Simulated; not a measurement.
# I4S4Ni4Hg4, LDA: a self-consistent calculation at fixed positions

Program: an electronic-structure code (development build), plane waves with its own PAW datasets. The cell is a known structure type with other elements put in, at an estimated volume. It was generated, and needn't be a real material.

## Input

Lengths are in Å, energies in eV and positions fractional. Keys for the starting density, mixing and convergence are left out.

```yaml
crystal:
  lattice:
    - [7.088298, 0.0, 0.0]
    - [0.0, 8.233004, 0.0]
    - [0.0, 0.0, 6.896856]
  atoms:
    - { symbol: I, position: [0.90745, 0.6283, 0.40367] }
    - { symbol: I, position: [0.09255, 0.3717, 0.90367] }
    - { symbol: I, position: [0.59255, 0.1283, 0.90367] }
    - { symbol: I, position: [0.40745, 0.8717, 0.40367] }
    - { symbol: S, position: [0.1089, 0.8466, 0.8838] }
    - { symbol: S, position: [0.8911, 0.1534, 0.3838] }
    - { symbol: S, position: [0.3911, 0.3466, 0.3838] }
    - { symbol: S, position: [0.6089, 0.6534, 0.8838] }
    - { symbol: Ni, position: [0.0817, 0.3658, 0.2959] }
    - { symbol: Ni, position: [0.9183, 0.6342, 0.7959] }
    - { symbol: Ni, position: [0.4183, 0.8658, 0.7959] }
    - { symbol: Ni, position: [0.5817, 0.1342, 0.2959] }
    - { symbol: Hg, position: [0.02798, 0.95721, 0.1831] }
    - { symbol: Hg, position: [0.97202, 0.04279, 0.6831] }
    - { symbol: Hg, position: [0.47202, 0.45721, 0.6831] }
    - { symbol: Hg, position: [0.52798, 0.54279, 0.1831] }
kpoints:
  mp_grid: { grid: [3, 3, 3], shift: [0.5, 0.5, 0.0] }
magnetization:
  spin_polarized: false
scf:
  occupations: { method: fermi_dirac }
  lower_state_search: "off"
hamiltonian:
  pseudopotentials: { kind: paw }
  xc: lda
basis:
  ecutwfc: 420
```

## Result

- Free energy: -110085.2355 eV per cell, -6880.3272 eV per atom (its zero depends on the PAW datasets)
- Energy extrapolated to zero smearing: -110084.9547 eV per cell
- Valence electrons: 244
- k-points at the start of the run: 8
- Spin: not polarised

Electrons near each atom are the smooth valence density's integral over a sphere (radii in Å: I 1.40, S 1.32, Ni 1.38, Hg 1.40). The spheres may overlap, only waves up to 11 Å⁻¹ are summed, and the values aren't ionic charges.

| Atom | Electrons |
|---|---|
| I 1 | 15.10 |
| I 2 | 15.10 |
| I 3 | 15.10 |
| I 4 | 15.10 |
| S 5 | 5.51 |
| S 6 | 5.51 |
| S 7 | 5.51 |
| S 8 | 5.51 |
| Ni 9 | 17.55 |
| Ni 10 | 17.55 |
| Ni 11 | 17.55 |
| Ni 12 | 17.55 |
| Hg 13 | 18.71 |
| Hg 14 | 18.71 |
| Hg 15 | 18.71 |
| Hg 16 | 18.71 |

Long-wave Fourier components of the smooth valence density, as its integral over the cell times exp(-iG·r), in electrons:

| h k l | d, Å | Re | Im |
|---|---|---|---|
| 1 1 0 | 5.372 | 1.91 | 0.00 |
| 1 -1 0 | 5.372 | 1.91 | 0.00 |
| 0 1 1 | 5.287 | -17.1 | -1.08 |
| 0 1 -1 | 5.287 | 17.1 | -1.08 |
| 1 1 1 | 4.238 | 2.54 | 1.76 |
| 1 1 -1 | 4.238 | -2.54 | 1.76 |
| 1 -1 1 | 4.238 | 2.54 | 1.76 |
| 1 -1 -1 | 4.238 | -2.54 | 1.76 |
| 0 2 0 | 4.117 | 38.0 | 0.00 |
| 1 2 0 | 3.560 | 66.6 | 0.00 |
| 1 -2 0 | 3.560 | -66.6 | 0.00 |
| 2 0 0 | 3.544 | 104 | 0.00 |
| 0 0 2 | 3.448 | -67.9 | 45.2 |
| 2 1 0 | 3.255 | -50.4 | 0.00 |

This state isn't known to be the ground state.
